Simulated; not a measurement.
# Yb4Ru4, PBE: a self-consistent calculation at fixed positions

Program: an electronic-structure code (development build), plane waves with its own PAW datasets. The cell is a known structure type with other elements put in, then strained and with its atoms displaced. It was generated, and needn't be a real material.

## Input

Lengths are in Å, energies in eV and positions fractional. Keys for the starting density, mixing and convergence are left out.

```yaml
crystal:
  lattice:
    - [7.352885, 0.020649, -0.047451]
    - [0.011623, 4.295803, -0.032273]
    - [-0.036184, -0.04372, 5.864357]
  atoms:
    - { symbol: Yb, position: [0.167565, 0.224574, 0.116359] }
    - { symbol: Yb, position: [0.321161, 0.747935, 0.647929] }
    - { symbol: Yb, position: [0.669661, 0.265886, 0.353448] }
    - { symbol: Yb, position: [0.838473, 0.731087, 0.849483] }
    - { symbol: Ru, position: [0.040991, 0.237251, 0.621928] }
    - { symbol: Ru, position: [0.467237, 0.771288, 0.090468] }
    - { symbol: Ru, position: [0.540157, 0.241848, 0.89031] }
    - { symbol: Ru, position: [0.953895, 0.754858, 0.396391] }
kpoints:
  mp_grid: { grid: [3, 4, 3], shift: [0.0, 0.0, 0.0] }
magnetization:
  spin_polarized: false
scf:
  occupations: { method: fermi_dirac }
  lower_state_search: "off"
hamiltonian:
  pseudopotentials: { kind: paw }
  xc: pbe
basis:
  ecutwfc: 420
```

## Result

- Free energy: -78693.9514 eV per cell, -9836.7439 eV per atom (its zero depends on the PAW datasets)
- Energy extrapolated to zero smearing: -78693.5927 eV per cell
- Valence electrons: 160
- k-points at the start of the run: 19
- Spin: not polarised

Electrons near each atom are the smooth valence density's integral over a sphere (radii in Å: Yb 1.40, Ru 1.40). The spheres may overlap, only waves up to 11 Å⁻¹ are summed, and the values aren't ionic charges.

| Atom | Electrons |
|---|---|
| Yb 1 | 22.03 |
| Yb 2 | 22.08 |
| Yb 3 | 22.06 |
| Yb 4 | 22.09 |
| Ru 5 | 15.12 |
| Ru 6 | 15.17 |
| Ru 7 | 15.16 |
| Ru 8 | 15.10 |

Long-wave Fourier components of the smooth valence density, as its integral over the cell times exp(-iG·r), in electrons:

| h k l | d, Å | Re | Im |
|---|---|---|---|
| 1 0 0 | 7.352 | 2.08 | 0.10 |
| 0 0 1 | 5.864 | 4.06 | 5.77 |
| 1 0 -1 | 4.613 | -18.5 | -5.84 |
| 1 0 1 | 4.556 | -10.3 | -0.36 |
| 0 1 0 | 4.295 | 2.30 | 0.16 |
| 1 1 0 | 3.718 | 0.73 | -4.64 |
| 1 -1 0 | 3.700 | 0.12 | -7.50 |
| 2 0 0 | 3.676 | 0.99 | -0.87 |
| 0 1 -1 | 3.490 | 30.3 | -0.42 |
| 0 1 1 | 3.441 | -24.5 | -5.19 |
| 1 1 -1 | 3.167 | -31.1 | -2.49 |
| 1 -1 1 | 3.139 | 24.4 | 0.29 |
| 2 0 -1 | 3.132 | 34.5 | -2.34 |
| 1 -1 -1 | 3.120 | 29.0 | 1.54 |

This state isn't known to be the ground state.
